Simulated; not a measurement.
# Tl3Y, r2SCAN: a self-consistent calculation at fixed positions

Program: an electronic-structure code (development build), plane waves with its own PAW datasets. The cell matches entry 1527196 of the Crystallography Open Database, at 1.019 times its volume per atom.

## Input

Lengths are in Å, energies in eV and positions fractional. Keys for the starting density, mixing and convergence are left out.

```yaml
crystal:
  lattice:
    - [4.710012, 0.0, 0.0]
    - [0.0, 4.710012, 0.0]
    - [0.0, 0.0, 4.710012]
  atoms:
    - { symbol: Tl, position: [0.0, 0.5, 0.5] }
    - { symbol: Tl, position: [0.5, 0.0, 0.5] }
    - { symbol: Tl, position: [0.5, 0.5, 0.0] }
    - { symbol: "Y", position: [0.0, 0.0, 0.0] }
kpoints:
  mp_grid: { grid: [4, 4, 4], shift: [0.5, 0.5, 0.5] }
magnetization:
  spin_polarized: false
scf:
  occupations: { method: gaussian, width: 0.1649 }
  lower_state_search: "off"
hamiltonian:
  pseudopotentials: { kind: paw }
  xc: r2scan
basis:
  ecutwfc: 500
```

## Result

- Free energy: -38236.5278 eV per cell, -9559.1320 eV per atom (its zero depends on the PAW datasets)
- Energy extrapolated to zero smearing: -38236.4979 eV per cell
- Valence electrons: 50
- k-points at the start of the run: 4
- Spin: not polarised

Electrons near each atom are the smooth valence density's integral over a sphere (radii in Å: Tl 1.40, Y 1.40). The spheres may overlap, only waves up to 11 Å⁻¹ are summed, and the values aren't ionic charges.

| Atom | Electrons |
|---|---|
| Tl 1 | 11.36 |
| Tl 2 | 11.36 |
| Tl 3 | 11.36 |
| Y 4 | 8.79 |

Long-wave Fourier components of the smooth valence density, as its integral over the cell times exp(-iG·r), in electrons:

| h k l | d, Å | Re | Im |
|---|---|---|---|
| 0 0 1 | 4.710 | -2.09 | 0.00 |
| 0 1 0 | 4.710 | -2.09 | 0.00 |
| 1 0 0 | 4.710 | -2.09 | 0.00 |
| 0 1 1 | 3.330 | -1.99 | 0.00 |
| 0 1 -1 | 3.330 | -1.99 | 0.00 |
| 1 0 1 | 3.330 | -1.99 | 0.00 |
| 1 0 -1 | 3.330 | -1.99 | 0.00 |
| 1 1 0 | 3.330 | -1.99 | 0.00 |
| 1 -1 0 | 3.330 | -1.99 | 0.00 |
| 1 1 1 | 2.719 | 23.1 | 0.00 |
| 1 1 -1 | 2.719 | 23.1 | 0.00 |
| 1 -1 1 | 2.719 | 23.1 | 0.00 |
| 1 -1 -1 | 2.719 | 23.1 | 0.00 |
| 0 0 2 | 2.355 | 18.9 | 0.00 |

This state isn't known to be the ground state.
